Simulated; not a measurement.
# Sb2Cd2Br2S4, r2SCAN: a self-consistent calculation at fixed positions

Program: an electronic-structure code (development build), plane waves with its own PAW datasets. The cell is a known structure type with other elements put in, then strained and with its atoms displaced. It was generated, and needn't be a real material.

## Input

Lengths are in Å, energies in eV and positions fractional. Keys for the starting density, mixing and convergence are left out.

```yaml
crystal:
  lattice:
    - [0.040574, 4.174927, -0.149654]
    - [6.474317, -2.021845, -0.050113]
    - [0.363653, 0.359247, -9.261485]
  atoms:
    - { symbol: Sb, position: [0.269401, 0.564679, 0.309093] }
    - { symbol: Sb, position: [0.682987, 0.409541, 0.685725] }
    - { symbol: Cd, position: [0.018357, 0.995774, 0.493987] }
    - { symbol: Cd, position: [0.022, 0.004607, 0.002633] }
    - { symbol: Br, position: [0.638322, 0.279653, 0.086448] }
    - { symbol: Br, position: [0.351665, 0.715328, 0.92174] }
    - { symbol: S, position: [0.909017, 0.845573, 0.259445] }
    - { symbol: S, position: [0.055607, 0.175653, 0.754902] }
    - { symbol: S, position: [0.397259, 0.723852, 0.558608] }
    - { symbol: S, position: [0.639731, 0.302776, 0.449094] }
kpoints:
  mp_grid: { grid: [5, 3, 2], shift: [0.5, 0.5, 0.0] }
magnetization:
  spin_polarized: false
scf:
  occupations: { method: methfessel_paxton, width: 0.0107 }
  lower_state_search: "off"
hamiltonian:
  pseudopotentials: { kind: paw }
  xc: r2scan
basis:
  ecutwfc: 500
```

## Result

- Free energy: -38749.0064 eV per cell, -3874.9006 eV per atom (its zero depends on the PAW datasets)
- Energy extrapolated to zero smearing: -38749.0064 eV per cell
- Valence electrons: 108
- k-points at the start of the run: 16
- Spin: not polarised

Electrons near each atom are the smooth valence density's integral over a sphere (radii in Å: Sb 1.40, Cd 1.40, Br 1.40, S 1.32). The spheres may overlap, only waves up to 11 Å⁻¹ are summed, and the values aren't ionic charges.

| Atom | Electrons |
|---|---|
| Sb 1 | 12.75 |
| Sb 2 | 12.95 |
| Cd 3 | 18.62 |
| Cd 4 | 18.60 |
| Br 5 | 6.08 |
| Br 6 | 6.07 |
| S 7 | 5.31 |
| S 8 | 5.33 |
| S 9 | 5.25 |
| S 10 | 5.39 |

Long-wave Fourier components of the smooth valence density, as the integral over the cell of the density times exp(-iG·r), in electrons:

| h k l | d, Å | Re | Im |
|---|---|---|---|
| 0 0 1 | 9.234 | -9.80 | -1.20 |
| 0 1 0 | 6.484 | 13.5 | -1.96 |
| 0 1 1 | 5.456 | 18.5 | -0.90 |
| 0 1 -1 | 5.169 | -1.94 | -0.13 |
| 0 0 2 | 4.617 | 19.8 | 0.33 |
| 1 0 0 | 3.985 | 21.3 | -3.56 |
| 1 -1 0 | 3.947 | 23.4 | -3.09 |
| 0 1 2 | 3.868 | 28.3 | 1.84 |
| 1 0 1 | 3.782 | -7.82 | -4.55 |
| 1 -1 1 | 3.700 | 9.77 | 0.86 |
| 0 1 -2 | 3.663 | 46.2 | 0.78 |
| 1 -1 -1 | 3.563 | -8.99 | 1.10 |
| 1 0 -1 | 3.547 | 12.5 | 1.86 |
| 0 2 0 | 3.242 | 24.5 | 2.70 |

This state isn't known to be the ground state.
